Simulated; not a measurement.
# K4N4C4Se4, r2SCAN: a self-consistent calculation at fixed positions

Program: an electronic-structure code (development build), plane waves with its own PAW datasets. The cell is a known structure type with other elements put in, then strained and with its atoms displaced. It was generated, and needn't be a real material.

## Input

Lengths are in Å, energies in eV and positions fractional. Keys for the starting density, mixing and convergence are left out.

```yaml
crystal:
  lattice:
    - [6.808964, -0.065347, 0.023247]
    - [-0.074374, 7.529113, -0.13183]
    - [0.023159, -0.115394, 7.044904]
  atoms:
    - { symbol: K, position: [0.215104, 0.003926, 0.752477] }
    - { symbol: K, position: [0.789569, 0.497979, 0.241021] }
    - { symbol: K, position: [0.79166, 0.00205, 0.254676] }
    - { symbol: K, position: [0.207629, 0.494331, 0.747375] }
    - { symbol: "N", position: [0.080027, 0.251207, 0.399388] }
    - { symbol: "N", position: [0.924049, 0.244226, 0.891373] }
    - { symbol: "N", position: [0.078986, 0.751155, 0.097173] }
    - { symbol: "N", position: [0.914928, 0.749057, 0.597748] }
    - { symbol: C, position: [0.202785, 0.245053, 0.277595] }
    - { symbol: C, position: [0.7962, 0.24892, 0.780038] }
    - { symbol: C, position: [0.206913, 0.74796, 0.21894] }
    - { symbol: C, position: [0.792413, 0.753034, 0.720153] }
    - { symbol: Se, position: [0.387293, 0.251454, 0.090384] }
    - { symbol: Se, position: [0.618206, 0.248933, 0.586487] }
    - { symbol: Se, position: [0.390308, 0.744639, 0.40352] }
    - { symbol: Se, position: [0.612717, 0.739583, 0.902786] }
kpoints:
  mp_grid: { grid: [3, 3, 3], shift: [0.0, 0.5, 0.0] }
magnetization:
  spin_polarized: false
scf:
  occupations: { method: fermi_dirac, width: 0.0279 }
  lower_state_search: "off"
hamiltonian:
  pseudopotentials: { kind: paw }
  xc: r2scan
basis:
  ecutwfc: 500
```

## Result

- Free energy: -30634.3227 eV per cell, -1914.6452 eV per atom (its zero depends on the PAW datasets)
- Energy extrapolated to zero smearing: -30634.3227 eV per cell
- Valence electrons: 136
- k-points at the start of the run: 14
- Spin: not polarised

Electrons near each atom are the smooth valence density's integral over a sphere (radii in Å: K 1.40, N 1.02, C 1.06, Se 1.40). The spheres may overlap, only waves up to 11 Å⁻¹ are summed, and the values aren't ionic charges.

| Atom | Electrons |
|---|---|
| K 1 | 7.82 |
| K 2 | 7.80 |
| K 3 | 7.82 |
| K 4 | 7.80 |
| N 5 | 5.25 |
| N 6 | 5.30 |
| N 7 | 5.17 |
| N 8 | 5.25 |
| C 9 | 4.61 |
| C 10 | 4.66 |
| C 11 | 4.50 |
| C 12 | 4.66 |
| Se 13 | 15.26 |
| Se 14 | 15.24 |
| Se 15 | 15.27 |
| Se 16 | 15.34 |

Long-wave Fourier components of the smooth valence density, as its integral over the cell times exp(-iG·r), in electrons:

| h k l | d, Å | Re | Im |
|---|---|---|---|
| 0 1 0 | 7.525 | -1.20 | -0.69 |
| 0 0 1 | 7.042 | -0.09 | -0.03 |
| 1 0 0 | 6.808 | -16.6 | 0.61 |
| 0 1 -1 | 5.231 | -0.81 | 0.29 |
| 1 -1 0 | 5.098 | 1.32 | 0.69 |
| 0 1 1 | 5.057 | -0.67 | 0.23 |
| 1 1 0 | 5.001 | 0.66 | -1.01 |
| 1 0 1 | 4.910 | -9.67 | -0.77 |
| 1 0 -1 | 4.879 | 9.79 | -1.53 |
| 1 -1 1 | 4.184 | 20.2 | -0.97 |
| 1 1 -1 | 4.112 | -20.3 | 0.26 |
| 1 -1 -1 | 4.076 | 20.3 | -2.52 |
| 1 1 1 | 4.043 | -18.3 | -2.07 |
| 0 2 0 | 3.763 | -51.6 | -2.62 |

This state isn't known to be the ground state.
